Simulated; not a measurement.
# CoO2H2, BLYP +U: a self-consistent calculation at fixed positions

Program: an electronic-structure code (development build), plane waves with its own PAW datasets. The cell is a crystal's, with a point defect. It was generated, and needn't be a real material.

## Input

Lengths are in Å, energies in eV and positions fractional. Keys for the starting density, mixing and convergence are left out.

```yaml
crystal:
  lattice:
    - [3.20055, 0.075051, -0.049959]
    - [-1.535279, 2.741995, 0.023631]
    - [-0.072962, -0.002275, 4.782897]
  atoms:
    - { symbol: Co, position: [0.007161, 0.012112, 0.001863], spin: 3.0 }
    - { symbol: O, position: [0.325885, 0.634775, 0.219308] }
    - { symbol: H, position: [0.676518, 0.340709, 0.778031] }
    - { symbol: H, position: [0.339844, 0.666134, 0.434575] }
    - { symbol: O, position: [0.664188, 0.318631, 0.572827] }
kpoints:
  mp_grid: { grid: [6, 6, 4], shift: [0.5, 0.5, 0.0] }
magnetization:
  spin_polarized: true
scf:
  occupations: { method: cold, width: 0.0146 }
  lower_state_search: "off"
hamiltonian:
  pseudopotentials: { kind: paw }
  xc: blyp
  hubbard:
    projectors: all-electron-ortho-atomic
    sites: [{ species: Co, l: d, u_eff: 5.12 }]
basis:
  ecutwfc: 420
```

## Result

- Free energy: -6300.1396 eV per cell, -1260.0279 eV per atom (its zero depends on the PAW datasets)
- Energy extrapolated to zero smearing: -6300.1396 eV per cell
- Valence electrons: 31
- k-points at the start of the run: 72
- Spin: collinear
- Total spin moment of the cell: about 3.0 μB

Electrons near each atom are the smooth valence density's integral over a sphere (radii in Å: Co 1.39, O 0.95, H 0.66). The spheres may overlap, only waves up to 11 Å⁻¹ are summed, and the values aren't ionic charges. The spin moments are the program's own, from other spheres that don't overlap.

| Atom | Electrons | Spin moment, μB |
|---|---|---|
| Co 1 | 16.02 | 2.52 |
| O 2 | 5.80 | 0.07 |
| H 3 | 1.07 | 0.00 |
| H 4 | 0.86 | 0.00 |
| O 5 | 5.71 | 0.03 |

Eigenvalues of the Hubbard occupation matrices (spin up; spin down):

- Co 1 3d: 0.99 0.99 1.00 1.00 1.00; 0.02 0.11 0.13 1.00 1.00

Long-wave Fourier components of the smooth valence density, as the integral over the cell of the density times exp(-iG·r), in electrons:

| h k l | d, Å | Re | Im |
|---|---|---|---|
| 0 0 1 | 4.781 | 10.2 | -2.65 |
| 1 0 0 | 2.829 | 7.36 | -0.62 |
| 0 1 0 | 2.777 | 6.80 | -1.59 |
| 1 -1 0 | 2.716 | 7.43 | 0.81 |
| 1 0 -1 | 2.464 | 18.1 | -4.35 |
| 1 0 1 | 2.406 | 7.23 | -3.07 |
| 0 1 1 | 2.402 | 16.7 | 3.87 |
| 0 1 -1 | 2.401 | 7.20 | 0.91 |
| 0 0 2 | 2.391 | 9.58 | -4.38 |
| 1 -1 -1 | 2.389 | 7.33 | 3.29 |
| 1 -1 1 | 2.336 | 17.6 | 3.43 |
| 1 0 -2 | 1.851 | 8.39 | 1.57 |
| 1 -1 -2 | 1.818 | 9.88 | -4.04 |
| 0 1 2 | 1.812 | 8.60 | -2.33 |

This state isn't known to be the ground state.
